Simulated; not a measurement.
# Ag2Se4Al, a composed functional: a self-consistent calculation at fixed positions

Program: an electronic-structure code (development build), plane waves with its own PAW datasets. The cell is a crystal's, with a point defect. It was generated, and needn't be a real material.

## Input

Lengths are in Å, energies in eV and positions fractional. Keys for the starting density, mixing and convergence are left out.

```yaml
crystal:
  lattice:
    - [0.013668, 5.862925, -0.033221]
    - [5.954169, 0.013668, -0.057334]
    - [3.03566, 2.968277, -5.459259]
  atoms:
    - { symbol: Ag, position: [0.992735, 0.99961, 0.996063] }
    - { symbol: Ag, position: [0.709833, 0.209366, 0.547675] }
    - { symbol: Se, position: [0.386081, 0.39163, 0.75473] }
    - { symbol: Se, position: [0.631114, 0.115748, 0.239563] }
    - { symbol: Se, position: [0.886775, 0.797834, 0.72675] }
    - { symbol: Se, position: [0.155398, 0.621274, 0.239221] }
    - { symbol: Al, position: [0.464929, 0.476718, 0.035511] }
kpoints:
  mp_grid: { grid: [4, 4, 4], shift: [0.0, 0.0, 0.0] }
magnetization:
  spin_polarized: false
scf:
  occupations: { method: fermi_dirac }
  lower_state_search: "off"
hamiltonian:
  pseudopotentials: { kind: paw }
  xc:
    exchange: { pbe: { weight: 1.0, kappa: 1.1, mu: 0.2447 } }
    correlation: pbe
basis:
  ecutwfc: 420
```

## Result

- Free energy: -37717.1101 eV per cell, -5388.1586 eV per atom (its zero depends on the PAW datasets)
- Energy extrapolated to zero smearing: -37717.0030 eV per cell
- Valence electrons: 105
- k-points at the start of the run: 36
- Spin: not polarised

Electrons near each atom are the smooth valence density's integral over a sphere (radii in Å: Ag 1.40, Se 1.40, Al 1.40). The spheres may overlap, only waves up to 11 Å⁻¹ are summed, and the values aren't ionic charges.

| Atom | Electrons |
|---|---|
| Ag 1 | 18.07 |
| Ag 2 | 18.04 |
| Se 3 | 15.01 |
| Se 4 | 15.00 |
| Se 5 | 14.86 |
| Se 6 | 15.04 |
| Al 7 | 2.37 |

Long-wave Fourier components of the smooth valence density, as its integral over the cell times exp(-iG·r), in electrons:

| h k l | d, Å | Re | Im |
|---|---|---|---|
| 0 0 1 | 5.413 | 2.67 | 4.81 |
| 0 1 1 | 5.259 | 10.5 | 7.72 |
| 1 0 1 | 5.179 | 10.7 | -15.2 |
| 0 1 0 | 5.175 | 12.4 | -11.0 |
| 1 0 0 | 5.131 | 8.99 | 14.7 |
| 1 1 1 | 4.186 | 3.52 | -6.27 |
| 1 -1 0 | 4.168 | -0.59 | -1.56 |
| 1 1 2 | 3.346 | 33.8 | -43.2 |
| 1 -1 -1 | 3.311 | 15.1 | -38.4 |
| 1 -1 1 | 3.294 | 33.4 | 41.8 |
| 1 1 0 | 3.278 | 24.7 | 51.9 |
| 0 1 2 | 3.112 | 16.8 | -16.3 |
| 1 0 2 | 3.088 | 20.6 | 12.0 |
| 0 1 -1 | 3.060 | 7.99 | 14.2 |

This state isn't known to be the ground state.
